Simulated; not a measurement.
# S4Ga2Tl, PBE: a self-consistent calculation at fixed positions

Program: an electronic-structure code (development build), plane waves with its own PAW datasets. The cell is a known structure type with other elements put in, at an estimated volume. It was generated, and needn't be a real material.

## Input

Lengths are in Å, energies in eV and positions fractional. Keys for the starting density, mixing and convergence are left out.

```yaml
crystal:
  lattice:
    - [0.0, 5.509502, 0.0]
    - [5.509502, 0.0, 0.0]
    - [2.754751, 2.754751, -5.146871]
  atoms:
    - { symbol: S, position: [0.39, 0.38, 0.74] }
    - { symbol: S, position: [0.62, 0.13, 0.26] }
    - { symbol: S, position: [0.87, 0.88, 0.74] }
    - { symbol: S, position: [0.12, 0.61, 0.26] }
    - { symbol: Ga, position: [0.75, 0.25, 0.5] }
    - { symbol: Ga, position: [0.5, 0.5, 0.0] }
    - { symbol: Tl, position: [0.0, 0.0, 0.0] }
kpoints:
  mp_grid: { grid: [4, 4, 4], shift: [0.0, 0.0, 0.0] }
magnetization:
  spin_polarized: false
scf:
  occupations: { method: fermi_dirac, width: 0.0648 }
  lower_state_search: "off"
hamiltonian:
  pseudopotentials: { kind: paw }
  xc: pbe
basis:
  ecutwfc: 420
```

## Result

- Free energy: -22620.0770 eV per cell, -3231.4396 eV per atom (its zero depends on the PAW datasets)
- Energy extrapolated to zero smearing: -22620.0591 eV per cell
- Valence electrons: 63
- k-points at the start of the run: 14
- Spin: not polarised

Electrons near each atom are the smooth valence density's integral over a sphere (radii in Å: S 1.32, Ga 1.40, Tl 1.40). The spheres may overlap, only waves up to 11 Å⁻¹ are summed, and the values aren't ionic charges.

| Atom | Electrons |
|---|---|
| S 1 | 5.46 |
| S 2 | 5.46 |
| S 3 | 5.46 |
| S 4 | 5.46 |
| Ga 5 | 12.40 |
| Ga 6 | 12.23 |
| Tl 7 | 11.66 |

Long-wave Fourier components of the smooth valence density, as its integral over the cell times exp(-iG·r), in electrons:

| h k l | d, Å | Re | Im |
|---|---|---|---|
| 0 0 1 | 5.147 | 8.94 | 0.00 |
| 0 1 0 | 4.857 | -1.47 | -11.3 |
| 1 0 0 | 4.857 | -1.47 | 11.3 |
| 0 1 1 | 4.857 | -1.47 | 11.3 |
| 1 0 1 | 4.857 | -1.47 | -11.3 |
| 1 1 1 | 3.896 | 8.56 | 0.00 |
| 1 -1 0 | 3.896 | 8.56 | 0.00 |
| 1 1 0 | 3.106 | 25.6 | 11.2 |
| 1 -1 1 | 3.106 | 25.6 | 11.2 |
| 1 -1 -1 | 3.106 | 25.6 | -11.2 |
| 1 1 2 | 3.106 | 25.6 | -11.2 |
| 0 1 2 | 2.913 | -1.94 | -8.51 |
| 0 1 -1 | 2.913 | -1.94 | 8.51 |
| 1 0 2 | 2.913 | -1.94 | 8.51 |

This state isn't known to be the ground state.
